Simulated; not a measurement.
# ScAs, r2SCAN: a self-consistent calculation at fixed positions

Program: an electronic-structure code (development build), plane waves with its own PAW datasets. The cell matches entry 1527138 of the Crystallography Open Database, at 1.059 times its volume per atom.

## Input

Lengths are in Å, energies in eV and positions fractional. Keys for the starting density, mixing and convergence are left out.

```yaml
crystal:
  lattice:
    - [0.0, 2.784682, 2.784682]
    - [2.784682, 0.0, 2.784682]
    - [2.784682, 2.784682, 0.0]
  atoms:
    - { symbol: Sc, position: [0.0, 0.0, 0.0] }
    - { symbol: As, position: [0.5, 0.5, 0.5] }
kpoints:
  mp_grid: { grid: [6, 6, 6], shift: [0.0, 0.0, 0.0] }
magnetization:
  spin_polarized: false
scf:
  occupations: { method: gaussian, width: 0.0799 }
  lower_state_search: "off"
hamiltonian:
  pseudopotentials: { kind: paw }
  xc: r2scan
basis:
  ecutwfc: 500
```

## Result

- Free energy: -7008.3484 eV per cell, -3504.1742 eV per atom (its zero depends on the PAW datasets)
- Energy extrapolated to zero smearing: -7008.3484 eV per cell
- Valence electrons: 26
- k-points at the start of the run: 16
- Spin: not polarised

Electrons near each atom are the smooth valence density's integral over a sphere (radii in Å: Sc 1.40, As 1.40). The spheres may overlap, only waves up to 11 Å⁻¹ are summed, and the values aren't ionic charges.

| Atom | Electrons |
|---|---|
| Sc 1 | 9.42 |
| As 2 | 14.27 |

Long-wave Fourier components of the smooth valence density, as its integral over the cell times exp(-iG·r), in electrons:

| h k l | d, Å | Re | Im |
|---|---|---|---|
| 0 0 1 | 3.216 | -4.00 | 0.00 |
| 0 1 0 | 3.216 | -4.00 | 0.00 |
| 1 0 0 | 3.216 | -4.00 | 0.00 |
| 1 1 1 | 3.216 | -4.00 | 0.00 |
| 0 1 1 | 2.785 | 15.5 | 0.00 |
| 1 0 1 | 2.785 | 15.5 | 0.00 |
| 1 1 0 | 2.785 | 15.5 | 0.00 |
| 0 1 -1 | 1.969 | 11.0 | 0.00 |
| 1 0 -1 | 1.969 | 11.0 | 0.00 |
| 1 1 2 | 1.969 | 11.0 | 0.00 |
| 1 2 1 | 1.969 | 11.0 | 0.00 |
| 1 -1 0 | 1.969 | 11.0 | 0.00 |
| 2 1 1 | 1.969 | 11.0 | 0.00 |
| 1 1 -1 | 1.679 | -2.73 | 0.00 |

This state isn't known to be the ground state.
